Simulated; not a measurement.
# Cr2S4, r2SCAN +U with spin-orbit coupling: a self-consistent calculation at fixed positions

Program: an electronic-structure code (development build), plane waves with its own PAW datasets. The cell is a known structure type with other elements put in, at an estimated volume. It was generated, and needn't be a real material.

## Input

Lengths are in Å, energies in eV and positions fractional. Keys for the starting density, mixing and convergence are left out.

```yaml
crystal:
  lattice:
    - [5.557804, 0.0, 0.0]
    - [0.0, 5.54136, 0.0]
    - [-0.466024, 0.0, 4.090212]
  atoms:
    - { symbol: Cr, position: [0.0, 0.0, 0.0], spin: 3, spin_axis: [-0.60013, 0.72704, 0.33355] }
    - { symbol: Cr, position: [0.5, 0.5, 0.5], spin: 3, spin_axis: [-0.60013, 0.72704, 0.33355] }
    - { symbol: S, position: [0.297, 0.297, 0.044] }
    - { symbol: S, position: [0.203, 0.797, 0.456] }
    - { symbol: S, position: [0.703, 0.703, 0.956] }
    - { symbol: S, position: [0.797, 0.203, 0.544] }
kpoints:
  mp_grid: { grid: [3, 3, 5], shift: [0.5, 0.5, 0.5] }
magnetization:
  noncollinear: true
  spin_orbit: true
scf:
  occupations: { method: fermi_dirac }
hamiltonian:
  pseudopotentials: { kind: paw_fr }
  xc: r2scan
  hubbard:
    sites: [{ species: Cr, l: d, u_eff: 5.95 }]
    projectors: all-electron-ortho-atomic
basis:
  ecutwfc: 500
```

## Result

- Free energy: -10381.7196 eV per cell, -1730.2866 eV per atom (its zero depends on the PAW datasets)
- Energy extrapolated to zero smearing: -10381.6922 eV per cell
- Valence electrons: 52
- k-points at the start of the run: 23
- Spin: spinor wavefunctions
- Total spin moment of the cell: about (-2.4, 2.9, 1.3) μB

Electrons near each atom are the smooth valence density's integral over a sphere (radii in Å: Cr 1.40, S 1.32). The spheres may overlap, only waves up to 11 Å⁻¹ are summed, and the values aren't ionic charges. The spin moments are the program's own, under a smooth weight round each atom that overlaps its neighbours', so an atom can show some of a neighbour's spin and they needn't add up to the total.

| Atom | Electrons | Spin moment (x, y, z), μB |
|---|---|---|
| Cr 1 | 13.29 | -1.98, 2.40, 1.10 |
| Cr 2 | 13.29 | -1.98, 2.40, 1.10 |
| S 3 | 5.22 | 0.37, -0.45, -0.20 |
| S 4 | 5.22 | 0.37, -0.45, -0.20 |
| S 5 | 5.22 | 0.37, -0.45, -0.20 |
| S 6 | 5.22 | 0.37, -0.45, -0.20 |

Eigenvalues of the Hubbard occupation matrices (spin and orbital together):

- Cr 1 3d: 0.02 0.03 0.05 0.07 0.19 0.56 0.85 0.95 0.96 0.98
- Cr 2 3d: 0.02 0.03 0.05 0.07 0.19 0.56 0.85 0.95 0.96 0.98

Long-wave Fourier components of the smooth valence density, as the integral over the cell of the density times exp(-iG·r), in electrons:

| h k l | d, Å | Re | Im |
|---|---|---|---|
| 1 1 0 | 3.912 | 22.7 | 0.00 |
| 1 -1 0 | 3.912 | 22.7 | 0.00 |
| 1 0 -1 | 3.481 | 20.1 | 0.00 |
| 0 1 1 | 3.291 | 16.4 | 0.00 |
| 0 1 -1 | 3.291 | 16.4 | 0.00 |
| 1 0 1 | 3.122 | 13.2 | 0.00 |
| 1 1 -1 | 2.947 | -9.60 | 0.00 |
| 1 -1 -1 | 2.947 | 9.60 | 0.00 |
| 0 2 0 | 2.771 | 10.3 | 0.00 |
| 2 0 0 | 2.761 | 10.4 | 0.00 |
| 1 1 1 | 2.720 | -6.88 | 0.00 |
| 1 -1 1 | 2.720 | 6.88 | 0.00 |
| 1 2 0 | 2.476 | 3.59 | 0.00 |
| 1 -2 0 | 2.476 | -3.60 | 0.00 |

This state isn't known to be the ground state.
